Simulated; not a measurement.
# Pr2Er2Se4, PBE: a self-consistent calculation at fixed positions

Program: an electronic-structure code (development build), plane waves with its own PAW datasets. The cell is a known structure type with other elements put in, then strained and with its atoms displaced. It was generated, and needn't be a real material.

## Input

Lengths are in Å, energies in eV and positions fractional. Keys for the starting density, mixing and convergence are left out.

```yaml
crystal:
  lattice:
    - [2.012082, 3.467694, 0.002993]
    - [-2.023517, 3.474296, -0.00748]
    - [0.041617, -0.010295, 16.131599]
  atoms:
    - { symbol: Pr, position: [0.340471, 0.314437, 0.253117], spin: 2.0 }
    - { symbol: Pr, position: [0.672206, 0.650874, 0.750081], spin: -2.0 }
    - { symbol: Er, position: [0.00114, 0.995188, 0.992669], spin: 3.0 }
    - { symbol: Er, position: [0.983599, 0.004431, 0.500242], spin: -3.0 }
    - { symbol: Se, position: [0.352067, 0.317847, 0.594589] }
    - { symbol: Se, position: [0.674086, 0.654077, 0.094741] }
    - { symbol: Se, position: [0.329239, 0.342588, 0.906536] }
    - { symbol: Se, position: [0.681355, 0.670261, 0.411286] }
kpoints:
  mp_grid: { grid: [5, 5, 2], shift: [0.0, 0.5, 0.5] }
magnetization:
  spin_polarized: true
scf:
  occupations: { method: fermi_dirac }
hamiltonian:
  pseudopotentials: { kind: paw }
  xc: pbe
basis:
  ecutwfc: 420
```

## Result

- Free energy: -59932.9342 eV per cell, -7491.6168 eV per atom (its zero depends on the PAW datasets)
- Energy extrapolated to zero smearing: -59932.6574 eV per cell
- Valence electrons: 134
- k-points at the start of the run: 25
- Spin: collinear
- Total spin moment of the cell: about 0.0 μB

Electrons near each atom are the smooth valence density's integral over a sphere (radii in Å: Pr 1.40, Er 1.40, Se 1.40). The spheres may overlap, only waves up to 11 Å⁻¹ are summed, and the values aren't ionic charges. The spin moments are the program's own, from other spheres that don't overlap.

| Atom | Electrons | Spin moment, μB |
|---|---|---|
| Pr 1 | 10.34 | 2.75 |
| Pr 2 | 10.35 | -2.72 |
| Er 3 | 20.05 | 2.50 |
| Er 4 | 20.09 | -2.50 |
| Se 5 | 15.15 | 0.01 |
| Se 6 | 15.09 | -0.01 |
| Se 7 | 15.20 | 0.01 |
| Se 8 | 15.18 | -0.01 |

Long-wave Fourier components of the smooth valence density, as its integral over the cell times exp(-iG·r), in electrons:

| h k l | d, Å | Re | Im |
|---|---|---|---|
| 0 0 1 | 16.131 | -0.52 | 1.41 |
| 0 0 2 | 8.066 | 41.9 | 1.70 |
| 0 0 3 | 5.377 | -0.93 | 2.44 |
| 0 0 4 | 4.033 | 14.0 | 3.91 |
| 0 1 0 | 3.494 | 1.02 | -1.23 |
| 1 0 0 | 3.484 | 1.44 | 3.19 |
| 1 1 0 | 3.471 | 0.69 | 1.97 |
| 0 1 -1 | 3.418 | -13.0 | 1.08 |
| 0 1 1 | 3.411 | 8.88 | 0.90 |
| 1 0 1 | 3.408 | 12.2 | -3.08 |
| 1 0 -1 | 3.403 | -10.2 | -2.61 |
| 1 1 -1 | 3.394 | 12.6 | -3.51 |
| 1 1 1 | 3.392 | -9.51 | 0.71 |
| 0 0 5 | 3.226 | -1.50 | 2.04 |

A later search on this cell and these settings reached a state 1.8 meV per atom lower, so the state above isn't the ground state. An open f shell has many self-consistent states, and a run often ends in a higher one.
